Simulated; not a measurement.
# Sn, PBE: a self-consistent calculation at fixed positions

Program: an electronic-structure code (development build), plane waves with its own PAW datasets. The system is an isolated atom, molecule or cluster in a periodic box.

## Input

Lengths are in Å, energies in eV and positions fractional. Keys for the starting density, mixing and convergence are left out.

```yaml
crystal:
  lattice:
    - [8.376555, 0.0, 0.0]
    - [0.0, 8.376555, 0.0]
    - [0.0, 0.0, 8.376555]
  atoms:
    - { symbol: Sn, position: [0.5, 0.5, 0.5], spin: 2.0 }
kpoints:
  mp_grid: { grid: [1, 1, 1], shift: [0.0, 0.0, 0.0] }
magnetization:
  spin_polarized: true
scf:
  occupations: { method: gaussian, width: 0.0296 }
hamiltonian:
  pseudopotentials: { kind: paw }
  xc: pbe
basis:
  ecutwfc: 420
```

## Result

- Free energy: -6021.0154 eV per cell, -6021.0154 eV per atom (its zero depends on the PAW datasets)
- Energy extrapolated to zero smearing: -6021.0039 eV per cell
- Valence electrons: 14
- k-points at the start of the run: 1
- Spin: collinear
- Total spin moment of the cell: about 2.0 μB

Electrons near each atom are the smooth valence density's integral over a sphere (radii in Å: Sn 1.40). The spheres may overlap, only waves up to 11 Å⁻¹ are summed, and the values aren't ionic charges. The spin moments are the program's own, from other spheres that don't overlap.

| Atom | Electrons | Spin moment, μB |
|---|---|---|
| Sn 1 | 11.97 | 1.98 |

Long-wave Fourier components of the smooth valence density, as its integral over the cell times exp(-iG·r), in electrons:

| h k l | d, Å | Re | Im |
|---|---|---|---|
| 0 0 1 | 8.377 | -12.8 | 0.00 |
| 0 1 0 | 8.377 | -12.8 | 0.00 |
| 1 0 0 | 8.377 | -12.8 | 0.00 |
| 0 1 1 | 5.923 | 11.8 | 0.00 |
| 0 1 -1 | 5.923 | 11.8 | 0.00 |
| 1 0 1 | 5.923 | 11.8 | 0.00 |
| 1 0 -1 | 5.923 | 11.8 | 0.00 |
| 1 1 0 | 5.923 | 11.8 | 0.00 |
| 1 -1 0 | 5.923 | 11.8 | 0.00 |
| 1 1 1 | 4.836 | -10.9 | 0.00 |
| 1 1 -1 | 4.836 | -10.9 | 0.00 |
| 1 -1 1 | 4.836 | -10.9 | 0.00 |
| 1 -1 -1 | 4.836 | -10.9 | 0.00 |
| 0 0 2 | 4.188 | 10.2 | 0.00 |

This state isn't known to be the ground state.
